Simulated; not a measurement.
# O6Ba2Co2, PBE +U: a self-consistent calculation at fixed positions

Program: an electronic-structure code (development build), plane waves with its own PAW datasets. The cell matches entry 4124649 of the Crystallography Open Database, at 0.986 times its volume per atom.

## Input

Lengths are in Å, energies in eV and positions fractional. Keys for the starting density, mixing and convergence are left out.

```yaml
crystal:
  lattice:
    - [5.56278169, 0.0, 0.0]
    - [-2.78139084, 4.81750826, 0.0]
    - [0.0, 0.0, 4.7965309]
  atoms:
    - { symbol: O, position: [0.83333, 0.66666, 0.25] }
    - { symbol: O, position: [0.16667, 0.83333, 0.75] }
    - { symbol: O, position: [0.33334, 0.16667, 0.25] }
    - { symbol: O, position: [0.16667, 0.33334, 0.75] }
    - { symbol: O, position: [0.83333, 0.16667, 0.25] }
    - { symbol: O, position: [0.66666, 0.83333, 0.75] }
    - { symbol: Ba, position: [0.3333, 0.6667, 0.25] }
    - { symbol: Ba, position: [0.6666, 0.3333, 0.75] }
    - { symbol: Co, position: [0.0, 0.0, 0.0] }
    - { symbol: Co, position: [0.0, 0.0, 0.5] }
  symmetry: { detect: false, time_reversal: true }
kpoints:
  mp_grid: { grid: [4, 4, 4], shift: [0.0, 0.0, 0.5] }
magnetization:
  spin_polarized: true
scf:
  occupations: { method: fermi_dirac }
  lower_state_search: "off"
hamiltonian:
  pseudopotentials: { kind: paw }
  xc: pbe
  hubbard:
    projectors: all-electron-ortho-atomic
    sites: [{ species: Co, l: d, u_eff: 5.04 }]
basis:
  ecutwfc: 420
```

## Result

- Free energy: -25551.5548 eV per cell, -2555.1555 eV per atom (its zero depends on the PAW datasets)
- Energy extrapolated to zero smearing: -25551.5371 eV per cell
- Valence electrons: 90
- k-points at the start of the run: 32
- Spin: collinear
- Total spin moment of the cell: about 2.0 μB

Electrons near each atom are the smooth valence density's integral over a sphere (radii in Å: O 0.95, Ba 1.40, Co 1.39). The spheres may overlap, only waves up to 11 Å⁻¹ are summed, and the values aren't ionic charges. The spin moments are the program's own, from other spheres that don't overlap.

| Atom | Electrons | Spin moment, μB |
|---|---|---|
| O 1 | 5.57 | -0.23 |
| O 2 | 5.57 | -0.23 |
| O 3 | 5.57 | -0.24 |
| O 4 | 5.57 | -0.23 |
| O 5 | 5.57 | -0.23 |
| O 6 | 5.57 | -0.24 |
| Ba 7 | 7.40 | 0.00 |
| Ba 8 | 7.40 | 0.00 |
| Co 9 | 17.25 | 1.66 |
| Co 10 | 17.25 | 1.66 |

Long-wave Fourier components of the smooth valence density, as its integral over the cell times exp(-iG·r), in electrons:

| h k l | d, Å | Re | Im |
|---|---|---|---|
| 1 0 0 | 4.817 | 28.5 | 0.00 |
| 1 -1 0 | 4.817 | 28.5 | 0.00 |
| 0 1 0 | 4.817 | 28.5 | 0.00 |
| 1 0 1 | 3.399 | 0.88 | 0.00 |
| 1 0 -1 | 3.399 | -0.88 | 0.00 |
| 1 -1 1 | 3.399 | -0.93 | 0.00 |
| 1 -1 -1 | 3.399 | 0.93 | 0.00 |
| 0 1 1 | 3.399 | -0.93 | 0.00 |
| 0 1 -1 | 3.399 | 0.93 | 0.00 |
| 2 -1 0 | 2.781 | 21.2 | 0.00 |
| 1 1 0 | 2.781 | 21.2 | 0.00 |
| 1 -2 0 | 2.781 | 21.1 | 0.00 |
| 2 0 0 | 2.409 | 8.76 | 0.00 |
| 2 -2 0 | 2.409 | 8.65 | 0.00 |

This state isn't known to be the ground state.
